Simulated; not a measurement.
# Zr4C2S2, a composed functional: a self-consistent calculation at fixed positions

Program: an electronic-structure code (development build), plane waves with its own PAW datasets. The cell is strained, with displaced atoms. It was generated, and needn't be a real material.

## Input

Lengths are in Å, energies in eV and positions fractional. Keys for the starting density, mixing and convergence are left out.

```yaml
crystal:
  lattice:
    - [1.705892, 2.965241, 0.029046]
    - [-1.692799, 2.957682, 0.002729]
    - [0.093845, 0.065418, 12.207631]
  atoms:
    - { symbol: Zr, position: [0.320082, 0.314584, 0.095938] }
    - { symbol: Zr, position: [0.684339, 0.656365, 0.59527] }
    - { symbol: Zr, position: [0.330273, 0.344262, 0.400655] }
    - { symbol: Zr, position: [0.657187, 0.654911, 0.904744] }
    - { symbol: C, position: [0.034383, 0.951205, 0.007161] }
    - { symbol: C, position: [0.990137, 0.990105, 0.493412] }
    - { symbol: S, position: [0.621472, 0.688551, 0.254898] }
    - { symbol: S, position: [0.292866, 0.350474, 0.742153] }
kpoints:
  mp_grid: { grid: [6, 6, 2], shift: [0.5, 0.0, 0.5] }
magnetization:
  spin_polarized: false
scf:
  occupations: { method: fermi_dirac }
  lower_state_search: "off"
hamiltonian:
  pseudopotentials: { kind: paw }
  xc: { exchange: r2scan, correlation: pbe }
basis:
  ecutwfc: 500
```

## Result

- Free energy: -19105.8548 eV per cell, -2388.2318 eV per atom (its zero depends on the PAW datasets)
- Energy extrapolated to zero smearing: -19105.8248 eV per cell
- Valence electrons: 68
- k-points at the start of the run: 36
- Spin: not polarised

Electrons near each atom are the smooth valence density's integral over a sphere (radii in Å: Zr 1.40, C 1.06, S 1.32). The spheres may overlap, only waves up to 11 Å⁻¹ are summed, and the values aren't ionic charges.

| Atom | Electrons |
|---|---|
| Zr 1 | 10.28 |
| Zr 2 | 10.22 |
| Zr 3 | 10.29 |
| Zr 4 | 10.17 |
| C 5 | 4.01 |
| C 6 | 3.99 |
| S 7 | 5.61 |
| S 8 | 5.58 |

Long-wave Fourier components of the smooth valence density, as the integral over the cell of the density times exp(-iG·r), in electrons:

| h k l | d, Å | Re | Im |
|---|---|---|---|
| 0 0 1 | 12.206 | -0.32 | -0.62 |
| 0 0 2 | 6.103 | 11.2 | -0.07 |
| 0 0 3 | 4.069 | 1.47 | -0.61 |
| 0 0 4 | 3.051 | -7.53 | -0.22 |
| 1 1 0 | 2.961 | -9.57 | -0.59 |
| 1 0 0 | 2.953 | -8.52 | -1.29 |
| 0 1 0 | 2.942 | -9.69 | 0.67 |
| 1 1 1 | 2.885 | 6.55 | -1.22 |
| 1 0 1 | 2.883 | -7.65 | -0.27 |
| 1 1 -1 | 2.871 | -6.79 | -0.94 |
| 0 1 -1 | 2.865 | 7.22 | 1.27 |
| 1 0 -1 | 2.858 | 6.73 | -2.04 |
| 0 1 1 | 2.855 | -5.83 | -1.08 |
| 1 0 2 | 2.678 | 2.95 | -0.66 |

This state isn't known to be the ground state.
